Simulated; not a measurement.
# C2S8P2, RPBE: a self-consistent calculation at fixed positions

Program: an electronic-structure code (development build), plane waves with its own PAW datasets. The cell is a known structure type with other elements put in, at an estimated volume. It was generated, and needn't be a real material.

## Input

Lengths are in Å, energies in eV and positions fractional. Keys for the starting density, mixing and convergence are left out.

```yaml
crystal:
  lattice:
    - [5.52738, 0.0, 0.0]
    - [0.0, 5.586497, 0.0]
    - [0.0, 0.0, 8.916719]
  atoms:
    - { symbol: C, position: [0.5, 0.0, 0.5] }
    - { symbol: S, position: [0.2, 0.26, 0.125] }
    - { symbol: S, position: [0.8, 0.74, 0.125] }
    - { symbol: S, position: [0.2, 0.74, 0.875] }
    - { symbol: S, position: [0.8, 0.26, 0.875] }
    - { symbol: C, position: [0.0, 0.0, 0.0] }
    - { symbol: S, position: [0.74, 0.8, 0.63] }
    - { symbol: S, position: [0.26, 0.2, 0.63] }
    - { symbol: S, position: [0.74, 0.2, 0.37] }
    - { symbol: S, position: [0.26, 0.8, 0.37] }
    - { symbol: P, position: [0.0, 0.5, 0.0] }
    - { symbol: P, position: [0.0, 0.0, 0.5] }
kpoints:
  mp_grid: { grid: [3, 3, 2], shift: [0.5, 0.0, 0.0] }
magnetization:
  spin_polarized: false
scf:
  occupations: { method: fermi_dirac }
  lower_state_search: "off"
hamiltonian:
  pseudopotentials: { kind: paw }
  xc: rpbe
total_charge: -1
basis:
  ecutwfc: 420
```

## Result

- Free energy: -9256.2930 eV per cell, -771.3577 eV per atom (its zero depends on the PAW datasets)
- Energy extrapolated to zero smearing: -9256.2186 eV per cell
- Valence electrons: 67
- k-points at the start of the run: 8
- Spin: not polarised

Electrons near each atom are the smooth valence density's integral over a sphere (radii in Å: C 1.06, S 1.32, P 1.39). The spheres may overlap, only waves up to 11 Å⁻¹ are summed, and the values aren't ionic charges.

| Atom | Electrons |
|---|---|
| C 1 | 3.47 |
| S 2 | 5.41 |
| S 3 | 5.41 |
| S 4 | 5.41 |
| S 5 | 5.41 |
| C 6 | 3.37 |
| S 7 | 5.33 |
| S 8 | 5.33 |
| S 9 | 5.33 |
| S 10 | 5.33 |
| P 11 | 5.58 |
| P 12 | 5.07 |

Long-wave Fourier components of the smooth valence density, as its integral over the cell times exp(-iG·r), in electrons:

| h k l | d, Å | Re | Im |
|---|---|---|---|
| 0 0 1 | 8.917 | 0.56 | 0.00 |
| 0 1 0 | 5.587 | 11.2 | 0.00 |
| 1 0 0 | 5.527 | 11.8 | 0.00 |
| 0 1 1 | 4.734 | -10.6 | 0.00 |
| 0 1 -1 | 4.734 | -10.6 | 0.00 |
| 1 0 1 | 4.698 | 10.6 | 0.00 |
| 1 0 -1 | 4.698 | 10.6 | 0.00 |
| 0 0 2 | 4.458 | 11.1 | 0.00 |
| 1 1 0 | 3.929 | -0.59 | 0.00 |
| 1 -1 0 | 3.929 | -0.59 | 0.00 |
| 1 1 1 | 3.596 | 0.64 | -0.22 |
| 1 1 -1 | 3.596 | 0.64 | 0.22 |
| 1 -1 1 | 3.596 | 0.64 | 0.22 |
| 1 -1 -1 | 3.596 | 0.64 | -0.22 |

This state isn't known to be the ground state.
